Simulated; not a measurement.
# Ba2I2F2Be, a composed functional: a self-consistent calculation at fixed positions

Program: an electronic-structure code (development build), plane waves with its own PAW datasets. The cell is a crystal's, with a point defect. It was generated, and needn't be a real material.

## Input

Lengths are in Å, energies in eV and positions fractional. Keys for the starting density, mixing and convergence are left out.

```yaml
crystal:
  lattice:
    - [4.751895, 0.00195, 0.000632]
    - [0.00195, 4.753907, 0.003316]
    - [0.001081, 0.005673, 8.133401]
  atoms:
    - { symbol: Ba, position: [0.266775, 0.267374, 0.166567] }
    - { symbol: Ba, position: [0.749727, 0.749499, 0.832809] }
    - { symbol: I, position: [0.238641, 0.264788, 0.656684] }
    - { symbol: I, position: [0.756931, 0.752937, 0.357172] }
    - { symbol: F, position: [0.765284, 0.241886, 0.003295] }
    - { symbol: F, position: [0.26685, 0.752384, 0.0025] }
    - { symbol: Be, position: [0.182193, 0.674038, 0.462004] }
kpoints:
  mp_grid: { grid: [4, 4, 3], shift: [0.5, 0.5, 0.0] }
magnetization:
  spin_polarized: false
scf:
  occupations: { method: fermi_dirac }
  lower_state_search: "off"
hamiltonian:
  pseudopotentials: { kind: paw }
  xc: { exchange: r2scan, correlation: pbe }
total_charge: 1
basis:
  ecutwfc: 500
```

## Result

- Free energy: -28714.2387 eV per cell, -4102.0341 eV per atom (its zero depends on the PAW datasets)
- Energy extrapolated to zero smearing: -28714.2311 eV per cell
- Valence electrons: 69
- k-points at the start of the run: 24
- Spin: not polarised

Electrons near each atom are the smooth valence density's integral over a sphere (radii in Å: Ba 1.40, I 1.40, F 0.96, Be 1.31). The spheres may overlap, only waves up to 11 Å⁻¹ are summed, and the values aren't ionic charges.

| Atom | Electrons |
|---|---|
| Ba 1 | 7.29 |
| Ba 2 | 7.27 |
| I 3 | 15.10 |
| I 4 | 15.14 |
| F 5 | 6.72 |
| F 6 | 6.72 |
| Be 7 | 1.70 |

Long-wave Fourier components of the smooth valence density, as its integral over the cell times exp(-iG·r), in electrons:

| h k l | d, Å | Re | Im |
|---|---|---|---|
| 0 0 1 | 8.133 | 1.99 | 0.11 |
| 0 1 0 | 4.754 | -1.81 | 1.06 |
| 1 0 0 | 4.752 | 1.29 | -1.01 |
| 0 1 1 | 4.107 | 12.5 | -2.30 |
| 1 0 1 | 4.103 | 9.31 | 0.58 |
| 1 0 -1 | 4.103 | -12.3 | -0.79 |
| 0 1 -1 | 4.102 | -10.4 | -1.12 |
| 0 0 2 | 4.067 | 0.42 | 0.74 |
| 1 1 0 | 3.362 | -18.0 | 1.33 |
| 1 -1 0 | 3.359 | 17.8 | 2.99 |
| 1 1 1 | 3.108 | 20.8 | -2.50 |
| 1 1 -1 | 3.106 | 18.5 | -0.44 |
| 1 -1 -1 | 3.106 | -17.7 | -0.31 |
| 1 -1 1 | 3.104 | -21.0 | 1.41 |

This state isn't known to be the ground state.
